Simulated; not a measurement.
# Li2CaF6Mo, revPBE: a self-consistent calculation at fixed positions

Program: an electronic-structure code (development build), plane waves with its own PAW datasets. The cell is a known structure type with other elements put in, then strained and with its atoms displaced. It was generated, and needn't be a real material.

## Input

Lengths are in Å, energies in eV and positions fractional. Keys for the starting density, mixing and convergence are left out.

```yaml
crystal:
  lattice:
    - [-0.046922, 3.924738, 3.881762]
    - [3.828148, -0.04428, 3.879119]
    - [3.826443, 3.920392, -0.042576]
  atoms:
    - { symbol: Li, position: [0.248338, 0.223285, 0.28833] }
    - { symbol: Li, position: [0.703974, 0.753196, 0.786663] }
    - { symbol: Ca, position: [0.508267, 0.486234, 0.499623] }
    - { symbol: F, position: [0.74842, 0.242224, 0.250264] }
    - { symbol: F, position: [0.217231, 0.733038, 0.270679] }
    - { symbol: F, position: [0.260827, 0.755187, 0.76874] }
    - { symbol: F, position: [0.744131, 0.220378, 0.778594] }
    - { symbol: F, position: [0.287284, 0.22711, 0.746451] }
    - { symbol: F, position: [0.748017, 0.776718, 0.239372] }
    - { symbol: Mo, position: [0.9857, 0.98681, 0.988241] }
kpoints:
  mp_grid: { grid: [4, 4, 4], shift: [0.5, 0.0, 0.5] }
magnetization:
  spin_polarized: false
scf:
  occupations: { method: cold, width: 0.0844 }
  lower_state_search: "off"
hamiltonian:
  pseudopotentials: { kind: paw }
  xc: revpbe
basis:
  ecutwfc: 420
```

## Result

- Free energy: -12050.7477 eV per cell, -1205.0748 eV per atom (its zero depends on the PAW datasets)
- Energy extrapolated to zero smearing: -12050.7432 eV per cell
- Valence electrons: 72
- k-points at the start of the run: 32
- Spin: not polarised

Electrons near each atom are the smooth valence density's integral over a sphere (radii in Å: Li 1.40, Ca 1.40, F 0.96, Mo 1.40). The spheres may overlap, only waves up to 11 Å⁻¹ are summed, and the values aren't ionic charges.

| Atom | Electrons |
|---|---|
| Li 1 | 2.28 |
| Li 2 | 2.32 |
| Ca 3 | 9.82 |
| F 4 | 6.84 |
| F 5 | 6.78 |
| F 6 | 6.91 |
| F 7 | 6.91 |
| F 8 | 6.81 |
| F 9 | 6.92 |
| Mo 10 | 14.58 |

Long-wave Fourier components of the smooth valence density, as its integral over the cell times exp(-iG·r), in electrons:

| h k l | d, Å | Re | Im |
|---|---|---|---|
| 1 0 0 | 4.523 | 1.43 | 1.51 |
| 0 1 0 | 4.518 | 6.36 | 0.27 |
| 0 0 1 | 4.515 | 4.26 | 0.74 |
| 1 1 1 | 4.450 | 5.57 | 2.04 |
| 1 0 1 | 3.944 | 24.6 | 0.13 |
| 1 1 0 | 3.901 | 24.2 | 5.44 |
| 0 1 1 | 3.850 | 24.5 | 3.66 |
| 0 1 -1 | 2.788 | 5.90 | -0.28 |
| 1 -1 0 | 2.773 | 5.06 | -0.80 |
| 2 1 1 | 2.760 | 5.36 | 1.14 |
| 1 0 -1 | 2.757 | 5.05 | 5.23 |
| 1 1 2 | 2.738 | 5.11 | 3.11 |
| 1 2 1 | 2.724 | 4.75 | 7.44 |
| 1 -1 1 | 2.383 | 1.55 | 1.37 |

This state isn't known to be the ground state.
